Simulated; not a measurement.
# Cu2Si2Sr, PBE: a self-consistent calculation at fixed positions

Program: an electronic-structure code (development build), plane waves with its own PAW datasets. The cell is strained, with displaced atoms. It was generated, and needn't be a real material.

## Input

Lengths are in Å, energies in eV and positions fractional. Keys for the starting density, mixing and convergence are left out.

```yaml
crystal:
  lattice:
    - [0.040713, 4.381493, -0.052507]
    - [4.179141, 0.040713, -0.098257]
    - [2.226899, 2.273611, -5.329686]
  atoms:
    - { symbol: Cu, position: [0.760212, 0.274308, 0.499095] }
    - { symbol: Cu, position: [0.244183, 0.663856, 0.525752] }
    - { symbol: Si, position: [0.339583, 0.329703, 0.247289] }
    - { symbol: Si, position: [0.657656, 0.607099, 0.741237] }
    - { symbol: Sr, position: [0.032506, 0.003746, 0.029035] }
kpoints:
  mp_grid: { grid: [5, 5, 4], shift: [0.5, 0.0, 0.5] }
magnetization:
  spin_polarized: false
scf:
  occupations: { method: fermi_dirac }
  lower_state_search: "off"
hamiltonian:
  pseudopotentials: { kind: paw }
  xc: pbe
basis:
  ecutwfc: 420
```

## Result

- Free energy: -18067.2375 eV per cell, -3613.4475 eV per atom (its zero depends on the PAW datasets)
- Energy extrapolated to zero smearing: -18067.1997 eV per cell
- Valence electrons: 56
- k-points at the start of the run: 50
- Spin: not polarised

Electrons near each atom are the smooth valence density's integral over a sphere (radii in Å: Cu 1.40, Si 1.40, Sr 1.40). The spheres may overlap, only waves up to 11 Å⁻¹ are summed, and the values aren't ionic charges.

| Atom | Electrons |
|---|---|
| Cu 1 | 18.61 |
| Cu 2 | 18.57 |
| Si 3 | 3.25 |
| Si 4 | 3.29 |
| Sr 5 | 8.12 |

Long-wave Fourier components of the smooth valence density, as its integral over the cell times exp(-iG·r), in electrons:

| h k l | d, Å | Re | Im |
|---|---|---|---|
| 0 0 1 | 5.249 | -27.1 | 1.33 |
| 1 0 1 | 4.076 | 3.50 | -2.63 |
| 1 0 0 | 4.009 | 5.55 | -1.31 |
| 0 1 1 | 3.942 | 11.5 | -0.97 |
| 0 1 0 | 3.821 | -7.05 | -2.72 |
| 1 1 1 | 3.050 | -21.4 | -4.18 |
| 1 -1 0 | 2.995 | -20.7 | 4.53 |
| 1 0 2 | 2.765 | 1.18 | -1.61 |
| 0 1 2 | 2.744 | -0.17 | -1.46 |
| 1 0 -1 | 2.704 | 1.58 | -0.36 |
| 1 1 2 | 2.696 | 30.6 | -1.47 |
| 0 0 2 | 2.624 | 28.7 | -5.66 |
| 0 1 -1 | 2.624 | 15.7 | 3.83 |
| 1 -1 -1 | 2.620 | 30.0 | -3.39 |

This state isn't known to be the ground state.
